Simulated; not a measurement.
# Au2Ag2, r2SCAN: a self-consistent calculation at fixed positions

Program: an electronic-structure code (development build), plane waves with its own PAW datasets. The cell is a known structure type with other elements put in, at an estimated volume, with no exact symmetry. It was generated, and needn't be a real material.

## Input

Lengths are in Å, energies in eV and positions fractional. Keys for the starting density, mixing and convergence are left out.

```yaml
crystal:
  lattice:
    - [2.91565959, 0.0010782, -0.00403309]
    - [0.00139958, 3.69794199, 0.02274738]
    - [-0.00888748, 0.0386139, 6.27922219]
  atoms:
    - { symbol: Au, position: [0.489939, 0.510891, 0.774657] }
    - { symbol: Ag, position: [0.507392, 0.001248, 0.539173] }
    - { symbol: Ag, position: [0.991809, 0.504604, 0.468012] }
    - { symbol: Au, position: [0.994928, 0.001025, 0.219575] }
kpoints:
  mp_grid: { grid: [6, 5, 3], shift: [0.5, 0.5, 0.0] }
magnetization:
  spin_polarized: false
scf:
  occupations: { method: fermi_dirac }
  lower_state_search: "off"
hamiltonian:
  pseudopotentials: { kind: paw }
  xc: r2scan
basis:
  ecutwfc: 500
```

## Result

- Free energy: -41527.7906 eV per cell, -10381.9476 eV per atom (its zero depends on the PAW datasets)
- Energy extrapolated to zero smearing: -41527.7664 eV per cell
- Valence electrons: 76
- k-points at the start of the run: 45
- Spin: not polarised

Electrons near each atom are the smooth valence density's integral over a sphere (radii in Å: Au 1.40, Ag 1.40). The spheres may overlap, only waves up to 11 Å⁻¹ are summed, and the values aren't ionic charges.

| Atom | Electrons |
|---|---|
| Au 1 | 18.31 |
| Ag 2 | 19.28 |
| Ag 3 | 19.28 |
| Au 4 | 18.18 |

Long-wave Fourier components of the smooth valence density, as its integral over the cell times exp(-iG·r), in electrons:

| h k l | d, Å | Re | Im |
|---|---|---|---|
| 0 0 1 | 6.279 | -27.5 | 0.85 |
| 0 1 0 | 3.698 | 0.03 | 1.15 |
| 0 1 1 | 3.204 | -0.24 | -18.7 |
| 0 1 -1 | 3.169 | 1.38 | 18.2 |
| 0 0 2 | 3.139 | 0.47 | -1.90 |
| 1 0 0 | 2.916 | 0.01 | 0.85 |
| 1 0 -1 | 2.647 | -0.70 | 24.4 |
| 1 0 1 | 2.642 | 1.22 | -26.6 |
| 0 1 2 | 2.408 | -0.56 | -15.5 |
| 0 1 -2 | 2.379 | 0.17 | 14.6 |
| 1 1 0 | 2.290 | -2.34 | 0.49 |
| 1 -1 0 | 2.289 | -2.40 | 1.07 |
| 1 -1 -1 | 2.157 | 21.6 | 1.02 |
| 1 1 1 | 2.155 | 20.7 | -0.60 |

This state isn't known to be the ground state.
